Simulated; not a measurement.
# Ce2MnN3Pr2In2S4O2, PBE: a self-consistent calculation at fixed positions

Program: an electronic-structure code (development build), plane waves with its own PAW datasets. The cell is a stack of two films. It was generated, and needn't be a real material.

## Input

Lengths are in Å, energies in eV and positions fractional. Keys for the starting density, mixing and convergence are left out.

```yaml
crystal:
  lattice:
    - [3.863709, -0.008309, -0.017379]
    - [0.00798, -3.707354, -0.000114]
    - [-0.092226, 0.00063, 20.40652]
  atoms:
    - { symbol: Ce, position: [0.419852, 0.326086, 0.215353] }
    - { symbol: Ce, position: [0.415752, 0.327259, 0.054978] }
    - { symbol: Mn, position: [0.922843, 0.827429, 0.135345] }
    - { symbol: "N", position: [0.419492, 0.820894, 0.137228] }
    - { symbol: "N", position: [0.920092, 0.830849, 0.047465] }
    - { symbol: "N", position: [0.922927, 0.821686, 0.225196] }
    - { symbol: Pr, position: [0.943053, 0.909603, 0.561091] }
    - { symbol: Pr, position: [0.4377, 0.412107, 0.429752] }
    - { symbol: In, position: [0.941828, 0.915808, 0.914405] }
    - { symbol: In, position: [0.442915, 0.41633, 0.767672] }
    - { symbol: S, position: [0.936234, 0.917521, 0.780462] }
    - { symbol: S, position: [0.445483, 0.410051, 0.899833] }
    - { symbol: S, position: [0.943988, 0.911677, 0.355781] }
    - { symbol: S, position: [0.442805, 0.411964, 0.638265] }
    - { symbol: O, position: [0.925493, 0.411583, 0.496989] }
    - { symbol: O, position: [0.444305, 0.90513, 0.496017] }
kpoints:
  mp_grid: { grid: [5, 5, 1], shift: [0.0, 0.0, 0.0] }
magnetization:
  spin_polarized: false
scf:
  occupations: { method: fermi_dirac }
  lower_state_search: "off"
hamiltonian:
  pseudopotentials: { kind: paw }
  xc: pbe
basis:
  ecutwfc: 420
```

## Result

- Free energy: -48025.7688 eV per cell, -3001.6106 eV per atom (its zero depends on the PAW datasets)
- Energy extrapolated to zero smearing: -48025.1462 eV per cell
- Valence electrons: 142
- k-points at the start of the run: 13
- Spin: not polarised

Electrons near each atom are the smooth valence density's integral over a sphere (radii in Å: Ce 1.40, Mn 1.40, N 1.02, Pr 1.40, In 1.40, S 1.32, O 0.95). The spheres may overlap, only waves up to 11 Å⁻¹ are summed, and the values aren't ionic charges.

| Atom | Electrons |
|---|---|
| Ce 1 | 9.35 |
| Ce 2 | 9.36 |
| Mn 3 | 15.93 |
| N 4 | 4.98 |
| N 5 | 4.80 |
| N 6 | 4.74 |
| Pr 7 | 10.46 |
| Pr 8 | 10.45 |
| In 9 | 11.41 |
| In 10 | 11.39 |
| S 11 | 5.35 |
| S 12 | 5.38 |
| S 13 | 5.21 |
| S 14 | 5.27 |
| O 15 | 5.71 |
| O 16 | 5.71 |

Long-wave Fourier components of the smooth valence density, as its integral over the cell times exp(-iG·r), in electrons:

| h k l | d, Å | Re | Im |
|---|---|---|---|
| 0 0 1 | 20.406 | 7.71 | -9.23 |
| 0 0 2 | 10.203 | 11.3 | -12.7 |
| 0 0 3 | 6.802 | -33.4 | -10.0 |
| 0 0 4 | 5.101 | -0.50 | 5.35 |
| 0 0 5 | 4.081 | -3.75 | 12.0 |
| 1 0 0 | 3.864 | 2.72 | 1.60 |
| 1 0 -1 | 3.802 | 4.72 | 7.18 |
| 1 0 1 | 3.790 | 7.95 | -2.90 |
| 0 1 0 | 3.707 | 5.00 | 10.1 |
| 0 1 -1 | 3.648 | -1.74 | 14.5 |
| 0 1 1 | 3.648 | 16.5 | 2.27 |
| 1 0 -2 | 3.624 | 5.66 | 6.91 |
| 1 0 2 | 3.602 | 9.22 | -0.81 |
| 0 1 -2 | 3.485 | -4.15 | 7.86 |

This state isn't known to be the ground state.
